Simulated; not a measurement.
# O2, a composed functional: a self-consistent calculation at fixed positions

Program: an electronic-structure code (development build), plane waves with its own PAW datasets. The system is an isolated atom, molecule or cluster in a periodic box.

## Input

Lengths are in Å, energies in eV and positions fractional. Keys for the starting density, mixing and convergence are left out.

```yaml
crystal:
  lattice:
    - [12.948062, 0.0, 0.0]
    - [0.0, 9.918394, 0.0]
    - [0.0, 0.0, 10.74577]
  atoms:
    - { symbol: O, position: [0.314662, 0.000989, 0.140806] }
    - { symbol: O, position: [0.197418, 0.080473, 0.152523] }
kpoints:
  mp_grid: { grid: [1, 1, 1], shift: [0.0, 0.0, 0.0] }
magnetization:
  spin_polarized: false
scf:
  occupations: { method: fermi_dirac }
  lower_state_search: "off"
hamiltonian:
  pseudopotentials: { kind: paw }
  xc:
    exchange: { pbe: { weight: 1.0, kappa: 0.505, mu: 0.1798 } }
    correlation: pbesol
basis:
  ecutwfc: 420
```

## Result

- Free energy: -1118.9688 eV per cell, -559.4844 eV per atom (its zero depends on the PAW datasets)
- Energy extrapolated to zero smearing: -1118.8301 eV per cell
- Valence electrons: 12
- k-points at the start of the run: 1
- Spin: not polarised

Electrons near each atom are the smooth valence density's integral over a sphere (radii in Å: O 0.95). The spheres may overlap, only waves up to 11 Å⁻¹ are summed, and the values aren't ionic charges.

| Atom | Electrons |
|---|---|
| O 1 | 5.09 |
| O 2 | 5.09 |

Long-wave Fourier components of the smooth valence density, as its integral over the cell times exp(-iG·r), in electrons:

| h k l | d, Å | Re | Im |
|---|---|---|---|
| 1 0 0 | 12.948 | -0.42 | -11.0 |
| 0 0 1 | 10.746 | 7.03 | -9.26 |
| 0 1 0 | 9.918 | 10.8 | -2.84 |
| 1 0 1 | 8.269 | -8.83 | -6.19 |
| 1 0 -1 | 8.269 | 8.11 | -6.65 |
| 1 1 0 | 7.874 | -3.26 | -10.8 |
| 1 -1 0 | 7.874 | 2.01 | -9.06 |
| 0 1 1 | 7.288 | 4.13 | -9.95 |
| 0 1 -1 | 7.288 | 8.63 | 6.77 |
| 2 0 0 | 6.474 | -8.19 | 0.62 |
| 1 1 1 | 6.351 | -10.3 | -3.81 |
| 1 1 -1 | 6.351 | 6.37 | -8.78 |
| 1 -1 1 | 6.351 | -5.96 | -7.03 |
| 1 -1 -1 | 6.351 | 7.96 | -3.66 |

This state isn't known to be the ground state.
